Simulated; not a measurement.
# C6Sc2Al6, a composed functional: a self-consistent calculation at fixed positions

Program: an electronic-structure code (development build), plane waves with its own PAW datasets. The cell is strained, with displaced atoms. It was generated, and needn't be a real material.

## Input

Lengths are in Å, energies in eV and positions fractional. Keys for the starting density, mixing and convergence are left out.

```yaml
crystal:
  lattice:
    - [3.339099, -0.001938, -0.002892]
    - [-1.671228, 2.889149, 0.0024]
    - [-0.014462, 0.005508, 16.687798]
  atoms:
    - { symbol: C, position: [0.320534, 0.655039, 0.24974] }
    - { symbol: C, position: [0.646494, 0.342739, 0.74816] }
    - { symbol: C, position: [0.311782, 0.652089, 0.58881] }
    - { symbol: C, position: [0.653689, 0.331594, 0.08856] }
    - { symbol: C, position: [0.358926, 0.68733, 0.915152] }
    - { symbol: C, position: [0.661173, 0.365667, 0.415493] }
    - { symbol: Sc, position: [0.041959, 0.021655, 0.99665] }
    - { symbol: Sc, position: [0.989429, 0.963298, 0.495998] }
    - { symbol: Al, position: [0.372237, 0.696685, 0.130641] }
    - { symbol: Al, position: [0.65268, 0.34989, 0.632528] }
    - { symbol: Al, position: [0.297259, 0.638339, 0.375888] }
    - { symbol: Al, position: [0.654467, 0.354555, 0.876486] }
    - { symbol: Al, position: [0.329926, 0.651065, 0.753544] }
    - { symbol: Al, position: [0.667816, 0.336683, 0.247348] }
kpoints:
  mp_grid: { grid: [6, 6, 1], shift: [0.0, 0.0, 0.0] }
magnetization:
  spin_polarized: false
scf:
  occupations: { method: fermi_dirac, width: 0.0576 }
  lower_state_search: "off"
hamiltonian:
  pseudopotentials: { kind: paw }
  xc:
    exchange: { pbe: { weight: 1.0, kappa: 1.083, mu: 0.2738 } }
    correlation: pbe
basis:
  ecutwfc: 420
```

## Result

- Free energy: -9121.2758 eV per cell, -651.5197 eV per atom (its zero depends on the PAW datasets)
- Energy extrapolated to zero smearing: -9121.2715 eV per cell
- Valence electrons: 64
- k-points at the start of the run: 20
- Spin: not polarised

Electrons near each atom are the smooth valence density's integral over a sphere (radii in Å: C 1.06, Sc 1.40, Al 1.40). The spheres may overlap, only waves up to 11 Å⁻¹ are summed, and the values aren't ionic charges.

| Atom | Electrons |
|---|---|
| C 1 | 4.19 |
| C 2 | 4.21 |
| C 3 | 3.88 |
| C 4 | 3.91 |
| C 5 | 3.98 |
| C 6 | 3.99 |
| Sc 7 | 9.85 |
| Sc 8 | 9.86 |
| Al 9 | 2.98 |
| Al 10 | 2.98 |
| Al 11 | 2.92 |
| Al 12 | 2.93 |
| Al 13 | 3.07 |
| Al 14 | 3.05 |

Long-wave Fourier components of the smooth valence density, as its integral over the cell times exp(-iG·r), in electrons:

| h k l | d, Å | Re | Im |
|---|---|---|---|
| 0 0 1 | 16.688 | 0.09 | -0.02 |
| 0 0 2 | 8.344 | 14.3 | 0.63 |
| 0 0 3 | 5.563 | -0.05 | -0.14 |
| 0 0 4 | 4.172 | 12.7 | 2.45 |
| 0 0 5 | 3.338 | -0.02 | -0.21 |
| 1 -1 0 | 2.892 | 4.80 | -2.43 |
| 1 0 0 | 2.889 | 2.96 | -1.56 |
| 0 1 0 | 2.888 | 2.67 | 0.88 |
| 1 -1 -1 | 2.851 | -0.47 | 0.33 |
| 1 -1 1 | 2.849 | 0.20 | 0.72 |
| 1 0 -1 | 2.848 | -0.71 | -1.35 |
| 1 0 1 | 2.846 | -1.16 | -2.16 |
| 0 1 1 | 2.846 | 1.25 | -2.02 |
| 0 1 -1 | 2.846 | 0.71 | -2.28 |

This state isn't known to be the ground state.
